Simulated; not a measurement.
# HoBaFe2O5, PBE: a self-consistent calculation at fixed positions

Program: an electronic-structure code (development build), plane waves with its own PAW datasets. The cell is strained, with displaced atoms. It was generated, and needn't be a real material.

## Input

Lengths are in Å, energies in eV and positions fractional. Keys for the starting density, mixing and convergence are left out.

```yaml
crystal:
  lattice:
    - [3.981274, 0.055774, -0.061277]
    - [0.055572, 3.81762, 0.060864]
    - [-0.117821, 0.117454, 7.707814]
  atoms:
    - { symbol: Ho, position: [0.003288, 0.008998, 0.504457] }
    - { symbol: Ba, position: [0.010175, 0.003347, 0.994823] }
    - { symbol: Fe, position: [0.500055, 0.50789, 0.26306] }
    - { symbol: Fe, position: [0.497362, 0.511772, 0.737434] }
    - { symbol: O, position: [0.510809, 0.495741, 0.002739] }
    - { symbol: O, position: [0.500165, 0.993283, 0.312866] }
    - { symbol: O, position: [0.508156, 0.995635, 0.683436] }
    - { symbol: O, position: [0.003463, 0.504733, 0.316053] }
    - { symbol: O, position: [0.009133, 0.500349, 0.685251] }
kpoints:
  mp_grid: { grid: [5, 5, 3], shift: [0.0, 0.0, 0.0] }
magnetization:
  spin_polarized: false
scf:
  occupations: { method: fermi_dirac }
  lower_state_search: "off"
hamiltonian:
  pseudopotentials: { kind: paw }
  xc: pbe
basis:
  ecutwfc: 420
```

## Result

- Free energy: -29069.3362 eV per cell, -3229.9262 eV per atom (its zero depends on the PAW datasets)
- Energy extrapolated to zero smearing: -29068.8727 eV per cell
- Valence electrons: 93
- k-points at the start of the run: 38
- Spin: not polarised

Electrons near each atom are the smooth valence density's integral over a sphere (radii in Å: Ho 1.40, Ba 1.40, Fe 1.40, O 0.95). The spheres may overlap, only waves up to 11 Å⁻¹ are summed, and the values aren't ionic charges.

| Atom | Electrons |
|---|---|
| Ho 1 | 18.98 |
| Ba 2 | 7.39 |
| Fe 3 | 16.10 |
| Fe 4 | 16.11 |
| O 5 | 5.61 |
| O 6 | 5.65 |
| O 7 | 5.67 |
| O 8 | 5.63 |
| O 9 | 5.65 |

Long-wave Fourier components of the smooth valence density, as its integral over the cell times exp(-iG·r), in electrons:

| h k l | d, Å | Re | Im |
|---|---|---|---|
| 0 0 1 | 7.702 | -16.8 | 0.67 |
| 1 0 0 | 3.979 | -9.82 | -0.66 |
| 0 0 2 | 3.851 | -13.3 | -0.75 |
| 0 1 0 | 3.815 | -9.92 | 0.96 |
| 1 0 -1 | 3.581 | -13.8 | -0.28 |
| 1 0 1 | 3.490 | -13.3 | 1.11 |
| 0 1 1 | 3.463 | -13.4 | 0.89 |
| 0 1 -1 | 3.376 | -13.2 | -0.27 |
| 1 0 -2 | 2.812 | 33.3 | 0.35 |
| 1 1 0 | 2.795 | 24.8 | -2.20 |
| 0 1 2 | 2.755 | 32.5 | -3.14 |
| 1 0 2 | 2.725 | 32.5 | -0.16 |
| 1 -1 0 | 2.714 | 24.2 | 2.16 |
| 0 1 -2 | 2.668 | 31.9 | -1.83 |

This state isn't known to be the ground state.
